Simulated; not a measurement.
# H2Au2Ca2, r2SCAN with spin-orbit coupling: a self-consistent calculation at fixed positions

Program: an electronic-structure code (development build), plane waves with its own PAW datasets. The cell is a known structure type with other elements put in, at an estimated volume. It was generated, and needn't be a real material.

## Input

Lengths are in Å, energies in eV and positions fractional. Keys for the starting density, mixing and convergence are left out.

```yaml
crystal:
  lattice:
    - [4.019192, 0.0, 0.0]
    - [-2.009596, 3.480724, 0.0]
    - [0.0, 0.0, 7.451363]
  atoms:
    - { symbol: H, position: [0.3333, 0.6667, 0.75] }
    - { symbol: H, position: [0.6666, 0.3333, 0.25] }
    - { symbol: Au, position: [0.3333, 0.6667, 0.25] }
    - { symbol: Au, position: [0.6666, 0.3333, 0.75] }
    - { symbol: Ca, position: [0.0, 0.0, 0.0] }
    - { symbol: Ca, position: [0.0, 0.0, 0.5] }
kpoints:
  mp_grid: { grid: [5, 5, 3], shift: [0.0, 0.0, 0.0] }
magnetization:
  noncollinear: true
  spin_orbit: true
scf:
  occupations: { method: cold, width: 0.0107 }
hamiltonian:
  pseudopotentials: { kind: paw_fr }
  xc: r2scan
basis:
  ecutwfc: 500
```

## Result

- Free energy: -29952.8751 eV per cell, -4992.1459 eV per atom (its zero depends on the PAW datasets)
- Energy extrapolated to zero smearing: -29952.8750 eV per cell
- Valence electrons: 60
- k-points at the start of the run: 18
- Spin: spinor wavefunctions, with every site's spin moment under 0.01 μB

Electrons near each atom are the smooth valence density's integral over a sphere (radii in Å: H 0.66, Au 1.40, Ca 1.40). The spheres may overlap, only waves up to 11 Å⁻¹ are summed, and the values aren't ionic charges.

| Atom | Electrons |
|---|---|
| H 1 | 0.52 |
| H 2 | 0.52 |
| Au 3 | 17.93 |
| Au 4 | 17.93 |
| Ca 5 | 8.48 |
| Ca 6 | 8.48 |

Long-wave Fourier components of the smooth valence density, as its integral over the cell times exp(-iG·r), in electrons:

| h k l | d, Å | Re | Im |
|---|---|---|---|
| 0 0 2 | 3.726 | -16.0 | 0.00 |
| 0 1 0 | 3.481 | -1.44 | 0.00 |
| 1 0 0 | 3.481 | -1.45 | 0.00 |
| 1 -1 0 | 3.481 | -1.45 | 0.00 |
| 0 1 1 | 3.154 | 20.0 | 0.00 |
| 0 1 -1 | 3.154 | -20.0 | 0.00 |
| 1 0 1 | 3.154 | -20.0 | -0.01 |
| 1 0 -1 | 3.154 | 20.0 | 0.01 |
| 1 -1 1 | 3.154 | 20.0 | 0.01 |
| 1 -1 -1 | 3.154 | -20.0 | -0.01 |
| 0 1 2 | 2.543 | 20.1 | 0.00 |
| 0 1 -2 | 2.543 | 20.1 | 0.00 |
| 1 0 2 | 2.543 | 20.1 | 0.00 |
| 1 0 -2 | 2.543 | 20.1 | 0.00 |

This state isn't known to be the ground state.
